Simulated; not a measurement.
# Ba2Mn2Cl2, a composed functional: a self-consistent calculation at fixed positions

Program: an electronic-structure code (development build), plane waves with its own PAW datasets. The cell is a known structure type with other elements put in, at an estimated volume. It was generated, and needn't be a real material.

## Input

Lengths are in Å, energies in eV and positions fractional. Keys for the starting density, mixing and convergence are left out.

```yaml
crystal:
  lattice:
    - [4.52231951, 0.0, 0.0]
    - [0.0, 4.52231951, 0.0]
    - [0.0, 0.0, 7.38878181]
  atoms:
    - { symbol: Ba, position: [0.0, 0.5, 0.215] }
    - { symbol: Ba, position: [0.5, 0.0, 0.785] }
    - { symbol: Mn, position: [0.0, 0.0, 0.0], spin: 4.5 }
    - { symbol: Mn, position: [0.5, 0.5, 0.0], spin: 4.5 }
    - { symbol: Cl, position: [0.0, 0.5, 0.65] }
    - { symbol: Cl, position: [0.5, 0.0, 0.35] }
kpoints:
  mp_grid: { grid: [2, 2, 1], shift: [0, 0, 0] }
magnetization:
  spin_polarized: true
scf:
  occupations: { method: fermi_dirac }
hamiltonian:
  pseudopotentials: { kind: paw }
  xc:
    exchange: pbe
    correlation: pbe
    exx: [{ coeff: 0.277, omega: 1.129 }, { coeff: 0.122 }]
basis:
  ecutwfc: 420
```

## Result

The hybrid ran on the mesh above. Its free energy and density were then corrected to a 4×4×3 mesh, by adding the change that a PBE run showed between the two meshes.

- Free energy: -21864.4170 eV per cell, -3644.0695 eV per atom (its zero depends on the PAW datasets)
- Valence electrons: 64
- k-points at the start of the run: 3
- Spin: collinear
- Total spin moment of the cell: about 8.8 μB

Electrons near each atom are the smooth valence density's integral over a sphere (radii in Å: Ba 1.40, Mn 1.40, Cl 1.28). The spheres may overlap, only waves up to 11 Å⁻¹ are summed, and the values aren't ionic charges. The spin moments are the program's own, from other spheres that don't overlap.

| Atom | Electrons | Spin moment, μB |
|---|---|---|
| Ba 1 | 7.57 | 0.01 |
| Ba 2 | 7.57 | 0.01 |
| Mn 3 | 14.29 | 4.01 |
| Mn 4 | 14.29 | 4.01 |
| Cl 5 | 6.20 | 0.01 |
| Cl 6 | 6.20 | 0.01 |

Long-wave Fourier components of the smooth valence density, as its integral over the cell times exp(-iG·r), in electrons:

| h k l | d, Å | Re | Im |
|---|---|---|---|
| 0 0 1 | 7.389 | 24.2 | 0.00 |
| 0 1 1 | 3.857 | 0.00 | 2.13 |
| 0 1 -1 | 3.857 | 0.00 | -2.13 |
| 1 0 1 | 3.857 | 0.00 | -2.13 |
| 1 0 -1 | 3.857 | 0.00 | 2.13 |
| 0 0 2 | 3.694 | 12.2 | 0.00 |
| 1 1 0 | 3.198 | 6.02 | 0.00 |
| 1 -1 0 | 3.198 | 6.02 | 0.00 |
| 1 1 1 | 2.935 | 23.1 | 0.00 |
| 1 1 -1 | 2.935 | 23.1 | 0.00 |
| 1 -1 1 | 2.935 | 23.1 | 0.00 |
| 1 -1 -1 | 2.935 | 23.1 | 0.00 |
| 0 1 2 | 2.861 | 0.00 | 8.84 |
| 0 1 -2 | 2.861 | 0.00 | -8.84 |

This state isn't known to be the ground state.
